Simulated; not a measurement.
# Y2Ge2K2S8, PBE: a self-consistent calculation at fixed positions

Program: an electronic-structure code (development build), plane waves with its own PAW datasets. The cell is strained, with displaced atoms. It was generated, and needn't be a real material.

## Input

Lengths are in Å, energies in eV and positions fractional. Keys for the starting density, mixing and convergence are left out.

```yaml
crystal:
  lattice:
    - [6.527944, -0.001094, 0.077696]
    - [-0.001131, 6.678146, 0.027339]
    - [-2.613833, 0.034159, 8.064142]
  atoms:
    - { symbol: "Y", position: [0.255305, 0.438494, 0.595419] }
    - { symbol: "Y", position: [0.797054, 0.967372, 0.431041] }
    - { symbol: Ge, position: [0.759024, 0.525968, 0.669695] }
    - { symbol: Ge, position: [0.199112, 0.002689, 0.31378] }
    - { symbol: K, position: [0.290657, 0.512203, 0.082574] }
    - { symbol: K, position: [0.731564, 0.979953, 0.922169] }
    - { symbol: S, position: [0.599087, 0.500999, 0.829376] }
    - { symbol: S, position: [0.442432, 0.023449, 0.165495] }
    - { symbol: S, position: [0.032211, 0.746101, 0.707701] }
    - { symbol: S, position: [0.965989, 0.256272, 0.284008] }
    - { symbol: S, position: [0.99826, 0.240951, 0.701682] }
    - { symbol: S, position: [0.005115, 0.741356, 0.295587] }
    - { symbol: S, position: [0.545168, 0.603879, 0.437162] }
    - { symbol: S, position: [0.435612, 0.08339, 0.572972] }
kpoints:
  mp_grid: { grid: [3, 3, 3], shift: [0.0, 0.0, 0.0] }
magnetization:
  spin_polarized: false
scf:
  occupations: { method: fermi_dirac, width: 0.0791 }
  lower_state_search: "off"
hamiltonian:
  pseudopotentials: { kind: paw }
  xc: pbe
basis:
  ecutwfc: 420
```

## Result

- Free energy: -26594.9501 eV per cell, -1899.6393 eV per atom (its zero depends on the PAW datasets)
- Energy extrapolated to zero smearing: -26594.9501 eV per cell
- Valence electrons: 116
- k-points at the start of the run: 14
- Spin: not polarised

Electrons near each atom are the smooth valence density's integral over a sphere (radii in Å: Y 1.40, Ge 1.40, K 1.40, S 1.32). The spheres may overlap, only waves up to 11 Å⁻¹ are summed, and the values aren't ionic charges.

| Atom | Electrons |
|---|---|
| Y 1 | 8.95 |
| Y 2 | 8.90 |
| Ge 3 | 13.76 |
| Ge 4 | 13.34 |
| K 5 | 7.81 |
| K 6 | 7.83 |
| S 7 | 5.72 |
| S 8 | 5.32 |
| S 9 | 5.39 |
| S 10 | 5.39 |
| S 11 | 5.40 |
| S 12 | 5.50 |
| S 13 | 5.50 |
| S 14 | 5.36 |

Long-wave Fourier components of the smooth valence density, as the integral over the cell of the density times exp(-iG·r), in electrons:

| h k l | d, Å | Re | Im |
|---|---|---|---|
| 0 0 1 | 8.095 | -24.2 | 0.92 |
| 0 1 0 | 6.678 | 0.69 | 1.59 |
| 1 0 0 | 6.234 | 5.74 | 0.94 |
| 1 0 -1 | 5.850 | 13.9 | 2.87 |
| 0 1 1 | 5.172 | 1.81 | -25.9 |
| 0 1 -1 | 5.130 | -1.57 | 26.7 |
| 1 1 0 | 4.562 | -1.20 | -1.32 |
| 1 -1 0 | 4.552 | 11.9 | -2.10 |
| 1 -1 -1 | 4.409 | -9.19 | 7.76 |
| 1 1 -1 | 4.392 | 3.48 | 13.8 |
| 1 0 1 | 4.353 | -25.8 | -3.52 |
| 0 0 2 | 4.047 | -12.2 | -3.80 |
| 1 0 -2 | 3.977 | -6.42 | -1.91 |
| 1 1 1 | 3.657 | 1.21 | 4.13 |

This state isn't known to be the ground state.
